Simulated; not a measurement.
# GdHf2Ge2, a composed functional: a self-consistent calculation at fixed positions

Program: an electronic-structure code (development build), plane waves with its own PAW datasets. The cell is a known structure type with other elements put in, at an estimated volume. It was generated, and needn't be a real material.

## Input

Lengths are in Å, energies in eV and positions fractional. Keys for the starting density, mixing and convergence are left out.

```yaml
crystal:
  lattice:
    - [0.0, 4.31489, 0.0]
    - [4.31489, 0.0, 0.0]
    - [2.157445, 2.157445, -5.383483]
  atoms:
    - { symbol: Gd, position: [0.0, 0.0, 0.0] }
    - { symbol: Hf, position: [0.75, 0.25, 0.5] }
    - { symbol: Hf, position: [0.25, 0.75, 0.5] }
    - { symbol: Ge, position: [0.3755, 0.3755, 0.249] }
    - { symbol: Ge, position: [0.6245, 0.6245, 0.751] }
kpoints:
  mp_grid: { grid: [5, 5, 4], shift: [0.5, 0.5, 0.5] }
magnetization:
  spin_polarized: false
scf:
  occupations: { method: fermi_dirac }
  lower_state_search: standard
hamiltonian:
  pseudopotentials: { kind: paw }
  xc: { exchange: r2scan, correlation: pbe }
basis:
  ecutwfc: 500
```

## Result

- Free energy: -49405.6469 eV per cell, -9881.1294 eV per atom (its zero depends on the PAW datasets)
- Energy extrapolated to zero smearing: -49405.5616 eV per cell
- Valence electrons: 98
- k-points at the start of the run: 30
- Spin: not polarised

Electrons near each atom are the smooth valence density's integral over a sphere (radii in Å: Gd 1.40, Hf 1.40, Ge 1.40). The spheres may overlap, only waves up to 11 Å⁻¹ are summed, and the values aren't ionic charges.

| Atom | Electrons |
|---|---|
| Gd 1 | 15.81 |
| Hf 2 | 24.33 |
| Hf 3 | 24.33 |
| Ge 4 | 13.53 |
| Ge 5 | 13.53 |

Long-wave Fourier components of the smooth valence density, as its integral over the cell times exp(-iG·r), in electrons:

| h k l | d, Å | Re | Im |
|---|---|---|---|
| 0 0 1 | 5.383 | -30.3 | 0.00 |
| 0 1 0 | 4.005 | -3.00 | 0.00 |
| 0 1 1 | 4.005 | -3.00 | 0.00 |
| 1 0 0 | 4.005 | -3.00 | 0.00 |
| 1 0 1 | 4.005 | -3.00 | 0.00 |
| 1 1 1 | 3.051 | -4.73 | 0.00 |
| 1 -1 0 | 3.051 | -4.73 | 0.00 |
| 0 1 2 | 2.759 | 22.8 | 0.00 |
| 0 1 -1 | 2.759 | 22.8 | 0.00 |
| 1 0 2 | 2.759 | 22.8 | 0.00 |
| 1 0 -1 | 2.759 | 22.8 | 0.00 |
| 0 0 2 | 2.692 | 23.4 | 0.00 |
| 1 1 0 | 2.654 | 41.3 | 0.00 |
| 1 1 2 | 2.654 | 41.4 | 0.00 |

This state isn't known to be the ground state.
